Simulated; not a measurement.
# O3TiLa, r2SCAN: a self-consistent calculation at fixed positions

Program: an electronic-structure code (development build), plane waves with its own PAW datasets. The cell is strained, with displaced atoms. It was generated, and needn't be a real material.

## Input

Lengths are in Å, energies in eV and positions fractional. Keys for the starting density, mixing and convergence are left out.

```yaml
crystal:
  lattice:
    - [3.872466, 0.000155, 0.000198]
    - [0.000155, 3.872027, -1.1e-05]
    - [0.000198, -1.1e-05, 3.872359]
  atoms:
    - { symbol: O, position: [0.513645, 0.453841, 0.058373], spin: 0.0 }
    - { symbol: O, position: [0.00302, 0.54605, 0.510499], spin: 0.0 }
    - { symbol: O, position: [0.478784, 0.018827, 0.534893], spin: 0.0 }
    - { symbol: Ti, position: [0.458568, 0.483135, 0.5295], spin: 1.0 }
    - { symbol: La, position: [0.007156, 0.027032, 0.012982], spin: 0.0 }
kpoints:
  mp_grid: { grid: [5, 5, 5], shift: [0.0, 0.0, 0.0] }
magnetization:
  spin_polarized: true
scf:
  occupations: { method: methfessel_paxton, width: 0.0474 }
hamiltonian:
  pseudopotentials: { kind: paw }
  xc: r2scan
basis:
  ecutwfc: 500
```

## Result

- Free energy: -10483.4265 eV per cell, -2096.6853 eV per atom (its zero depends on the PAW datasets)
- Energy extrapolated to zero smearing: -10483.4264 eV per cell
- Valence electrons: 41
- k-points at the start of the run: 63
- Spin: collinear
- Total spin moment of the cell: about 0.1 μB

Electrons near each atom are the smooth valence density's integral over a sphere (radii in Å: O 0.95, Ti 1.40, La 1.40). The spheres may overlap, only waves up to 11 Å⁻¹ are summed, and the values aren't ionic charges. The spin moments are the program's own, from other spheres that don't overlap.

| Atom | Electrons | Spin moment, μB |
|---|---|---|
| O 1 | 5.83 | 0.00 |
| O 2 | 5.83 | 0.00 |
| O 3 | 5.84 | 0.00 |
| Ti 4 | 12.72 | 0.02 |
| La 5 | 8.20 | 0.01 |

Long-wave Fourier components of the smooth valence density, as its integral over the cell times exp(-iG·r), in electrons:

| h k l | d, Å | Re | Im |
|---|---|---|---|
| 1 0 0 | 3.873 | -7.69 | -2.84 |
| 0 0 1 | 3.872 | -8.07 | 0.74 |
| 0 1 0 | 3.872 | -7.65 | -2.52 |
| 1 0 1 | 2.738 | 6.28 | 1.96 |
| 1 1 0 | 2.738 | 5.44 | 3.81 |
| 1 0 -1 | 2.738 | 5.12 | 3.14 |
| 0 1 -1 | 2.738 | 6.38 | -2.37 |
| 0 1 1 | 2.738 | 5.73 | -1.12 |
| 1 -1 0 | 2.738 | 5.82 | -2.32 |
| 1 1 1 | 2.236 | 6.81 | -4.23 |
| 1 -1 1 | 2.236 | 6.16 | -1.31 |
| 1 1 -1 | 2.236 | 7.23 | -1.31 |
| 1 -1 -1 | 2.236 | 6.86 | 1.32 |
| 2 0 0 | 1.936 | 13.9 | 2.34 |

This state isn't known to be the ground state.
